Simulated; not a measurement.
# Co3FeP4, r2SCAN: a self-consistent calculation at fixed positions

Program: an electronic-structure code (development build), plane waves with its own PAW datasets. The cell is a crystal's, with a point defect. It was generated, and needn't be a real material.

## Input

Lengths are in Å, energies in eV and positions fractional. Keys for the starting density, mixing and convergence are left out.

```yaml
crystal:
  lattice:
    - [5.76667, 0.156724, 0.035172]
    - [0.141316, 5.067085, 0.159766]
    - [0.020723, 0.104398, 3.287157]
  atoms:
    - { symbol: Co, position: [0.244283, 0.997008, 0.245936] }
    - { symbol: Co, position: [0.75015, 0.002907, 0.745964] }
    - { symbol: Fe, position: [0.748418, 0.498713, 0.740101] }
    - { symbol: Co, position: [0.254103, 0.504523, 0.249668] }
    - { symbol: P, position: [0.60647, 0.251317, 0.23984] }
    - { symbol: P, position: [0.397577, 0.748351, 0.756167] }
    - { symbol: P, position: [0.100259, 0.238586, 0.764264] }
    - { symbol: P, position: [0.89903, 0.756872, 0.228431] }
kpoints:
  mp_grid: { grid: [3, 4, 6], shift: [0.0, 0.0, 0.0] }
magnetization:
  spin_polarized: false
scf:
  occupations: { method: fermi_dirac }
  lower_state_search: "off"
hamiltonian:
  pseudopotentials: { kind: paw }
  xc: r2scan
basis:
  ecutwfc: 500
```

## Result

- Free energy: -22919.3390 eV per cell, -2864.9174 eV per atom (its zero depends on the PAW datasets)
- Energy extrapolated to zero smearing: -22919.2546 eV per cell
- Valence electrons: 87
- k-points at the start of the run: 38
- Spin: not polarised

Electrons near each atom are the smooth valence density's integral over a sphere (radii in Å: Co 1.39, Fe 1.40, P 1.39). The spheres may overlap, only waves up to 11 Å⁻¹ are summed, and the values aren't ionic charges.

| Atom | Electrons |
|---|---|
| Co 1 | 17.58 |
| Co 2 | 17.58 |
| Fe 3 | 16.53 |
| Co 4 | 17.40 |
| P 5 | 5.11 |
| P 6 | 5.10 |
| P 7 | 5.07 |
| P 8 | 5.07 |

Long-wave Fourier components of the smooth valence density, as its integral over the cell times exp(-iG·r), in electrons:

| h k l | d, Å | Re | Im |
|---|---|---|---|
| 1 0 0 | 5.760 | 0.14 | -0.95 |
| 0 1 0 | 5.054 | 1.40 | 0.33 |
| 1 1 0 | 3.906 | 2.47 | 0.99 |
| 1 -1 0 | 3.700 | 0.16 | 1.11 |
| 0 0 1 | 3.282 | 0.00 | -1.13 |
| 2 0 0 | 2.880 | -46.5 | -0.47 |
| 1 0 1 | 2.864 | -44.2 | -1.53 |
| 1 0 -1 | 2.840 | 44.4 | -1.04 |
| 0 1 1 | 2.835 | 1.58 | 1.25 |
| 0 1 -1 | 2.677 | -0.20 | -1.16 |
| 1 1 1 | 2.584 | 2.51 | -0.71 |
| 2 1 0 | 2.563 | -5.58 | -1.45 |
| 0 2 0 | 2.527 | 40.3 | -0.56 |
| 1 -1 -1 | 2.505 | 4.57 | 0.32 |

This state isn't known to be the ground state.
